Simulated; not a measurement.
# Ga2, a composed functional: a self-consistent calculation at fixed positions

Program: an electronic-structure code (development build), plane waves with its own PAW datasets. The system is an isolated atom, molecule or cluster in a periodic box.

## Input

Lengths are in Å, energies in eV and positions fractional. Keys for the starting density, mixing and convergence are left out.

```yaml
crystal:
  lattice:
    - [11.479464, 0.0, 0.0]
    - [0.0, 9.812721, 0.0]
    - [0.0, 0.0, 12.268992]
  atoms:
    - { symbol: Ga, position: [0.382346, 0.152453, 0.352179] }
    - { symbol: Ga, position: [0.398959, 0.123624, 0.182821] }
kpoints:
  mp_grid: { grid: [1, 1, 1], shift: [0.0, 0.0, 0.0] }
magnetization:
  spin_polarized: false
scf:
  occupations: { method: fermi_dirac }
  lower_state_search: "off"
hamiltonian:
  pseudopotentials: { kind: paw }
  xc: { exchange: { rpw86: 0.16, pbe: 0.84 }, correlation: pbe }
basis:
  ecutwfc: 420
```

## Result

- Free energy: -7571.3103 eV per cell, -3785.6551 eV per atom (its zero depends on the PAW datasets)
- Energy extrapolated to zero smearing: -7571.1645 eV per cell
- Valence electrons: 26
- k-points at the start of the run: 1
- Spin: not polarised

Electrons near each atom are the smooth valence density's integral over a sphere (radii in Å: Ga 1.40). The spheres may overlap, only waves up to 11 Å⁻¹ are summed, and the values aren't ionic charges.

| Atom | Electrons |
|---|---|
| Ga 1 | 11.88 |
| Ga 2 | 11.88 |

Long-wave Fourier components of the smooth valence density, as its integral over the cell times exp(-iG·r), in electrons:

| h k l | d, Å | Re | Im |
|---|---|---|---|
| 0 0 1 | 12.269 | -2.40 | -21.7 |
| 1 0 0 | 11.479 | -19.4 | -15.9 |
| 0 1 0 | 9.813 | 16.0 | -18.8 |
| 1 0 1 | 8.382 | -11.8 | 18.2 |
| 1 0 -1 | 8.382 | 14.6 | -14.3 |
| 0 1 1 | 7.663 | -16.3 | -11.0 |
| 0 1 -1 | 7.663 | 15.0 | 15.9 |
| 1 1 0 | 7.459 | -23.6 | 4.30 |
| 1 -1 0 | 7.459 | -0.39 | -23.8 |
| 1 1 1 | 6.373 | 5.66 | 18.9 |
| 1 1 -1 | 6.373 | -1.45 | -20.6 |
| 1 -1 1 | 6.373 | -21.5 | 2.73 |
| 1 -1 -1 | 6.373 | 18.3 | 1.72 |
| 0 0 2 | 6.135 | -11.2 | 2.51 |

This state isn't known to be the ground state.
